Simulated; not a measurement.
# Mg2Dy4Si4, PBE: a self-consistent calculation at fixed positions

Program: an electronic-structure code (development build), plane waves with its own PAW datasets. The cell is disordered. It was generated, and needn't be a real material.

## Input

Lengths are in Å, energies in eV and positions fractional. Keys for the starting density, mixing and convergence are left out.

```yaml
crystal:
  lattice:
    - [6.533009, -0.839948, 0.638616]
    - [0.036761, 7.077579, -1.429167]
    - [0.466197, 0.388264, 4.663215]
  atoms:
    - { symbol: Mg, position: [0.329851, 0.645041, 0.71769] }
    - { symbol: Mg, position: [0.647664, 0.665502, 0.974661] }
    - { symbol: Dy, position: [0.127627, 0.258335, 0.565742] }
    - { symbol: Dy, position: [0.513127, 0.259661, 0.907438] }
    - { symbol: Dy, position: [0.976814, 0.511011, 0.151996] }
    - { symbol: Dy, position: [0.334407, 0.895904, 0.268008] }
    - { symbol: Si, position: [0.816028, 0.136643, 0.225341] }
    - { symbol: Si, position: [0.813252, 0.984946, 0.76846] }
    - { symbol: Si, position: [0.989349, 0.725066, 0.67384] }
    - { symbol: Si, position: [0.692008, 0.73611, 0.47513] }
kpoints:
  mp_grid: { grid: [3, 3, 4], shift: [0.0, 0.0, 0.5] }
magnetization:
  spin_polarized: false
scf:
  occupations: { method: fermi_dirac }
  lower_state_search: "off"
hamiltonian:
  pseudopotentials: { kind: paw }
  xc: pbe
basis:
  ecutwfc: 420
```

## Result

- Free energy: -48795.1030 eV per cell, -4879.5103 eV per atom (its zero depends on the PAW datasets)
- Energy extrapolated to zero smearing: -48793.6470 eV per cell
- Valence electrons: 116
- k-points at the start of the run: 18
- Spin: not polarised

Electrons near each atom are the smooth valence density's integral over a sphere (radii in Å: Mg 1.40, Dy 1.40, Si 1.40). The spheres may overlap, only waves up to 11 Å⁻¹ are summed, and the values aren't ionic charges.

| Atom | Electrons |
|---|---|
| Mg 1 | 9.36 |
| Mg 2 | 9.56 |
| Dy 3 | 18.06 |
| Dy 4 | 17.94 |
| Dy 5 | 18.15 |
| Dy 6 | 18.01 |
| Si 7 | 3.31 |
| Si 8 | 3.73 |
| Si 9 | 3.73 |
| Si 10 | 3.72 |

Long-wave Fourier components of the smooth valence density, as its integral over the cell times exp(-iG·r), in electrons:

| h k l | d, Å | Re | Im |
|---|---|---|---|
| 0 1 0 | 7.121 | -11.6 | -4.31 |
| 1 0 0 | 6.459 | -2.05 | -15.9 |
| 1 -1 0 | 5.099 | -13.1 | -2.56 |
| 0 0 1 | 4.604 | 9.92 | -2.51 |
| 1 1 0 | 4.521 | -18.2 | -13.9 |
| 1 0 1 | 4.092 | -18.1 | 8.79 |
| 0 1 -1 | 4.039 | -26.1 | 8.58 |
| 1 -1 1 | 3.818 | -19.3 | 5.49 |
| 0 1 1 | 3.713 | 1.39 | -1.91 |
| 0 2 0 | 3.560 | -18.0 | -1.55 |
| 1 0 -1 | 3.480 | -14.2 | 29.6 |
| 1 1 1 | 3.328 | -20.0 | 25.7 |
| 1 -2 0 | 3.290 | 5.54 | 8.34 |
| 2 0 0 | 3.229 | 11.5 | 0.34 |

This state isn't known to be the ground state.
